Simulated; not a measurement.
# Sn3Al7Ag2, PBE: a self-consistent calculation at fixed positions

Program: an electronic-structure code (development build), plane waves with its own PAW datasets. The cell is a known structure type with other elements put in, then strained and with its atoms displaced. It was generated, and needn't be a real material.

## Input

Lengths are in Å, energies in eV and positions fractional. Keys for the starting density, mixing and convergence are left out.

```yaml
crystal:
  lattice:
    - [2.87868, 4.979349, 0.119071]
    - [-2.625008, 4.832892, 0.004642]
    - [0.096209, -3.157911, 9.054032]
  atoms:
    - { symbol: Sn, position: [0.026938, 0.960017, 0.99467] }
    - { symbol: Sn, position: [0.132328, 0.153513, 0.42278] }
    - { symbol: Sn, position: [0.850371, 0.869316, 0.583686] }
    - { symbol: Al, position: [0.583894, 0.063296, 0.25341] }
    - { symbol: Al, position: [0.584774, 0.588599, 0.248744] }
    - { symbol: Al, position: [0.066747, 0.599407, 0.25604] }
    - { symbol: Al, position: [0.423017, 0.925979, 0.75108] }
    - { symbol: Al, position: [0.916551, 0.418515, 0.749422] }
    - { symbol: Al, position: [0.408391, 0.442758, 0.743586] }
    - { symbol: Al, position: [0.506404, 0.474044, 0.501997] }
    - { symbol: Ag, position: [0.351821, 0.311732, 0.016235] }
    - { symbol: Ag, position: [0.681999, 0.660362, 0.989996] }
kpoints:
  mp_grid: { grid: [4, 4, 2], shift: [0.5, 0.0, 0.0] }
magnetization:
  spin_polarized: false
scf:
  occupations: { method: fermi_dirac, width: 0.0196 }
  lower_state_search: "off"
hamiltonian:
  pseudopotentials: { kind: paw }
  xc: pbe
basis:
  ecutwfc: 420
```

## Result

- Free energy: -37014.6212 eV per cell, -3084.5518 eV per atom (its zero depends on the PAW datasets)
- Energy extrapolated to zero smearing: -37014.6158 eV per cell
- Valence electrons: 101
- k-points at the start of the run: 16
- Spin: not polarised

Electrons near each atom are the smooth valence density's integral over a sphere (radii in Å: Sn 1.40, Al 1.40, Ag 1.40). The spheres may overlap, only waves up to 11 Å⁻¹ are summed, and the values aren't ionic charges.

| Atom | Electrons |
|---|---|
| Sn 1 | 12.05 |
| Sn 2 | 12.12 |
| Sn 3 | 12.14 |
| Al 4 | 2.12 |
| Al 5 | 2.01 |
| Al 6 | 2.01 |
| Al 7 | 2.06 |
| Al 8 | 2.03 |
| Al 9 | 2.05 |
| Al 10 | 2.05 |
| Ag 11 | 18.11 |
| Ag 12 | 18.15 |

Long-wave Fourier components of the smooth valence density, as its integral over the cell times exp(-iG·r), in electrons:

| h k l | d, Å | Re | Im |
|---|---|---|---|
| 0 0 1 | 9.088 | 23.5 | 0.23 |
| 1 0 0 | 4.865 | 4.24 | 0.87 |
| 1 1 -1 | 4.803 | 1.94 | -0.07 |
| 1 1 0 | 4.646 | -10.7 | 1.33 |
| 0 1 0 | 4.605 | 5.60 | 0.69 |
| 1 0 -1 | 4.545 | -7.10 | -1.18 |
| 0 0 2 | 4.544 | 45.6 | -0.96 |
| 0 1 -1 | 4.467 | -5.24 | 1.75 |
| 1 0 1 | 4.072 | -23.4 | 0.08 |
| 1 1 -2 | 3.935 | -25.9 | -0.24 |
| 0 1 1 | 3.824 | -21.7 | 3.27 |
| 1 1 1 | 3.688 | -8.67 | 1.77 |
| 0 1 -2 | 3.596 | -4.86 | 0.18 |
| 1 0 -2 | 3.563 | -6.32 | -2.24 |

This state isn't known to be the ground state.
